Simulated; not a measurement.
# K8La8O15, PBE: a self-consistent calculation at fixed positions

Program: an electronic-structure code (development build), plane waves with its own PAW datasets. The cell is a crystal's, with a point defect. It was generated, and needn't be a real material.

## Input

Lengths are in Å, energies in eV and positions fractional. Keys for the starting density, mixing and convergence are left out.

```yaml
crystal:
  lattice:
    - [7.690263, 2.087364, -6.40981]
    - [-3.755312, 6.194873, 0.083549]
    - [3.598465, 4.120667, 6.098615]
  atoms:
    - { symbol: K, position: [0.020318, 0.076275, 0.003391] }
    - { symbol: K, position: [0.998974, 0.514986, 0.976779] }
    - { symbol: K, position: [0.257905, 0.257194, 0.214037] }
    - { symbol: K, position: [0.235106, 0.731543, 0.259232] }
    - { symbol: K, position: [0.519571, 0.003305, 0.519347] }
    - { symbol: K, position: [0.481403, 0.4869, 0.5012] }
    - { symbol: K, position: [0.774279, 0.271287, 0.757114] }
    - { symbol: K, position: [0.757606, 0.738658, 0.735565] }
    - { symbol: La, position: [0.124758, 0.368696, 0.610187] }
    - { symbol: La, position: [0.13197, 0.873949, 0.632792] }
    - { symbol: La, position: [0.36574, 0.079488, 0.909065] }
    - { symbol: La, position: [0.392331, 0.649125, 0.879729] }
    - { symbol: La, position: [0.590885, 0.387706, 0.141249] }
    - { symbol: La, position: [0.61654, 0.871228, 0.112587] }
    - { symbol: La, position: [0.870643, 0.163381, 0.387376] }
    - { symbol: La, position: [0.904305, 0.647212, 0.346383] }
    - { symbol: O, position: [0.184662, 0.794916, 0.905839] }
    - { symbol: O, position: [0.45468, 0.05103, 0.211739] }
    - { symbol: O, position: [0.419553, 0.610043, 0.169137] }
    - { symbol: O, position: [0.70015, 0.318894, 0.415515] }
    - { symbol: O, position: [0.690969, 0.82175, 0.433444] }
    - { symbol: O, position: [0.940404, 0.056837, 0.679154] }
    - { symbol: O, position: [0.976185, 0.583355, 0.692484] }
    - { symbol: O, position: [0.073687, 0.389095, 0.316352] }
    - { symbol: O, position: [0.053221, 0.959631, 0.305583] }
    - { symbol: O, position: [0.316028, 0.180767, 0.59429] }
    - { symbol: O, position: [0.304503, 0.685616, 0.582594] }
    - { symbol: O, position: [0.564174, 0.422289, 0.846797] }
    - { symbol: O, position: [0.548315, 0.900066, 0.843092] }
    - { symbol: O, position: [0.79514, 0.187632, 0.080723] }
    - { symbol: O, position: [0.818929, 0.675435, 0.078438] }
kpoints:
  mp_grid: { grid: [2, 3, 3], shift: [0.5, 0.5, 0.0] }
magnetization:
  spin_polarized: false
scf:
  occupations: { method: cold, width: 0.021 }
  lower_state_search: "off"
hamiltonian:
  pseudopotentials: { kind: paw }
  xc: pbe
basis:
  ecutwfc: 420
```

## Result

- Free energy: -70846.2045 eV per cell, -2285.3614 eV per atom (its zero depends on the PAW datasets)
- Energy extrapolated to zero smearing: -70846.2048 eV per cell
- Valence electrons: 250
- k-points at the start of the run: 9
- Spin: not polarised

Electrons near each atom are the smooth valence density's integral over a sphere (radii in Å: K 1.40, La 1.40, O 0.95). The spheres may overlap, only waves up to 11 Å⁻¹ are summed, and the values aren't ionic charges.

| Atom | Electrons |
|---|---|
| K 1 | 7.93 |
| K 2 | 8.03 |
| K 3 | 7.95 |
| K 4 | 7.97 |
| K 5 | 7.96 |
| K 6 | 7.93 |
| K 7 | 7.92 |
| K 8 | 7.94 |
| La 9 | 8.24 |
| La 10 | 8.34 |
| La 11 | 8.25 |
| La 12 | 8.47 |
| La 13 | 8.25 |
| La 14 | 8.29 |
| La 15 | 8.31 |
| La 16 | 8.24 |
| O 17 | 5.66 |
| O 18 | 5.59 |
| O 19 | 5.66 |
| O 20 | 5.62 |
| O 21 | 5.53 |
| O 22 | 5.59 |
| O 23 | 5.64 |
| O 24 | 5.63 |
| O 25 | 5.59 |
| O 26 | 5.57 |
| O 27 | 5.59 |
| O 28 | 5.56 |
| O 29 | 5.74 |
| O 30 | 5.55 |
| O 31 | 5.57 |

Long-wave Fourier components of the smooth valence density, as the integral over the cell of the density times exp(-iG·r), in electrons:

| h k l | d, Å | Re | Im |
|---|---|---|---|
| 1 0 0 | 9.969 | -0.79 | -0.26 |
| 0 0 1 | 8.008 | -0.70 | -3.13 |
| 0 1 0 | 6.907 | 1.38 | 5.71 |
| 1 -1 0 | 6.373 | -9.37 | 2.57 |
| 1 0 1 | 6.286 | -5.90 | 4.10 |
| 1 0 -1 | 6.201 | -15.4 | 0.58 |
| 0 1 1 | 5.872 | -7.12 | 7.69 |
| 1 -1 -1 | 5.504 | -5.95 | -0.18 |
| 1 1 0 | 5.169 | 4.91 | -5.37 |
| 2 0 0 | 4.985 | 10.1 | 2.39 |
| 0 1 -1 | 4.761 | 7.74 | 4.53 |
| 1 1 1 | 4.708 | 5.68 | -6.15 |
| 1 -1 1 | 4.592 | 0.59 | -8.00 |
| 2 -1 0 | 4.545 | -3.54 | -0.61 |

This state isn't known to be the ground state.
